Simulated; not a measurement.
# ZrSe, LDA with spin-orbit coupling: a self-consistent calculation at fixed positions

Program: an electronic-structure code (development build), plane waves with its own PAW datasets. The cell is a known structure type with other elements put in, then strained and with its atoms displaced. It was generated, and needn't be a real material.

## Input

Lengths are in Å, energies in eV and positions fractional. Keys for the starting density, mixing and convergence are left out.

```yaml
crystal:
  lattice:
    - [0.012523, 2.730447, 2.743257]
    - [2.707612, -0.000812, 2.756592]
    - [2.722401, 2.758571, -0.015601]
  atoms:
    - { symbol: Zr, position: [0.925165, 0.003473, 0.999691] }
    - { symbol: Se, position: [0.492975, 0.563954, 0.511728] }
kpoints:
  mp_grid: { grid: [6, 6, 6], shift: [0.5, 0.5, 0.5] }
magnetization:
  noncollinear: true
  spin_orbit: true
scf:
  occupations: { method: fermi_dirac }
hamiltonian:
  pseudopotentials: { kind: paw_fr }
  xc: lda
basis:
  ecutwfc: 420
```

## Result

- Free energy: -9463.4517 eV per cell, -4731.7258 eV per atom (its zero depends on the PAW datasets)
- Energy extrapolated to zero smearing: -9463.4273 eV per cell
- Valence electrons: 28
- k-points at the start of the run: 108
- Spin: spinor wavefunctions, with every site's spin moment under 0.01 μB

Electrons near each atom are the smooth valence density's integral over a sphere (radii in Å: Zr 1.40, Se 1.40). The spheres may overlap, only waves up to 11 Å⁻¹ are summed, and the values aren't ionic charges.

| Atom | Electrons |
|---|---|
| Zr 1 | 10.25 |
| Se 2 | 15.46 |

Long-wave Fourier components of the smooth valence density, as its integral over the cell times exp(-iG·r), in electrons:

| h k l | d, Å | Re | Im |
|---|---|---|---|
| 0 0 1 | 3.183 | -4.96 | 0.86 |
| 0 1 0 | 3.160 | -4.09 | 4.32 |
| 1 1 1 | 3.159 | -4.57 | 7.55 |
| 1 0 0 | 3.139 | -5.67 | 2.38 |
| 1 1 0 | 2.758 | 14.4 | -1.26 |
| 1 0 1 | 2.745 | 15.0 | 2.13 |
| 0 1 1 | 2.709 | 14.2 | -4.73 |
| 0 1 -1 | 1.956 | 10.2 | -2.54 |
| 1 1 2 | 1.938 | 9.30 | -2.38 |
| 2 1 1 | 1.935 | 8.78 | -0.52 |
| 1 0 -1 | 1.933 | 10.1 | 2.19 |
| 1 2 1 | 1.932 | 7.73 | -4.38 |
| 1 -1 0 | 1.918 | 9.30 | 4.59 |
| 1 1 -1 | 1.666 | -4.24 | 2.56 |

This state isn't known to be the ground state.
